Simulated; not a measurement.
# Si2Se2Ta2, PBE: a self-consistent calculation at fixed positions

Program: an electronic-structure code (development build), plane waves with its own PAW datasets. The cell is a known structure type with other elements put in, then strained and with its atoms displaced. It was generated, and needn't be a real material.

## Input

Lengths are in Å, energies in eV and positions fractional. Keys for the starting density, mixing and convergence are left out.

```yaml
crystal:
  lattice:
    - [3.528761, -0.073873, 0.047384]
    - [-0.073873, 3.599812, -0.033751]
    - [0.1064, -0.075788, 8.217133]
  atoms:
    - { symbol: Si, position: [0.995132, 0.976084, 0.006065] }
    - { symbol: Si, position: [0.507976, 0.488342, 0.000891] }
    - { symbol: Se, position: [0.487443, 0.014511, 0.618438] }
    - { symbol: Se, position: [0.977739, 0.487018, 0.392265] }
    - { symbol: Ta, position: [0.507664, 0.993615, 0.2448] }
    - { symbol: Ta, position: [0.014004, 0.50499, 0.734755] }
kpoints:
  mp_grid: { grid: [5, 5, 3], shift: [0.5, 0.5, 0.5] }
magnetization:
  spin_polarized: false
scf:
  occupations: { method: fermi_dirac }
  lower_state_search: "off"
hamiltonian:
  pseudopotentials: { kind: paw }
  xc: pbe
basis:
  ecutwfc: 420
```

## Result

- Free energy: -32076.6347 eV per cell, -5346.1058 eV per atom (its zero depends on the PAW datasets)
- Energy extrapolated to zero smearing: -32076.5809 eV per cell
- Valence electrons: 66
- k-points at the start of the run: 38
- Spin: not polarised

Electrons near each atom are the smooth valence density's integral over a sphere (radii in Å: Si 1.40, Se 1.40, Ta 1.40). The spheres may overlap, only waves up to 11 Å⁻¹ are summed, and the values aren't ionic charges.

| Atom | Electrons |
|---|---|
| Si 1 | 3.68 |
| Si 2 | 3.65 |
| Se 3 | 15.26 |
| Se 4 | 15.18 |
| Ta 5 | 11.15 |
| Ta 6 | 11.16 |

Long-wave Fourier components of the smooth valence density, as its integral over the cell times exp(-iG·r), in electrons:

| h k l | d, Å | Re | Im |
|---|---|---|---|
| 0 0 1 | 8.214 | -16.7 | 0.56 |
| 0 0 2 | 4.107 | -9.44 | -2.71 |
| 0 1 0 | 3.597 | -0.02 | -1.38 |
| 1 0 0 | 3.526 | -0.10 | 0.55 |
| 0 1 -1 | 3.317 | 1.25 | 1.23 |
| 0 1 1 | 3.274 | 1.63 | 2.09 |
| 1 0 1 | 3.271 | 1.26 | -0.95 |
| 1 0 -1 | 3.210 | -3.94 | 0.32 |
| 0 0 3 | 2.738 | 13.2 | -1.07 |
| 0 1 -2 | 2.730 | -1.36 | 18.9 |
| 1 0 2 | 2.710 | -0.85 | 19.8 |
| 0 1 2 | 2.682 | -1.47 | -19.8 |
| 1 0 -2 | 2.642 | 3.59 | -18.4 |
| 1 -1 0 | 2.571 | -28.8 | -1.57 |

This state isn't known to be the ground state.
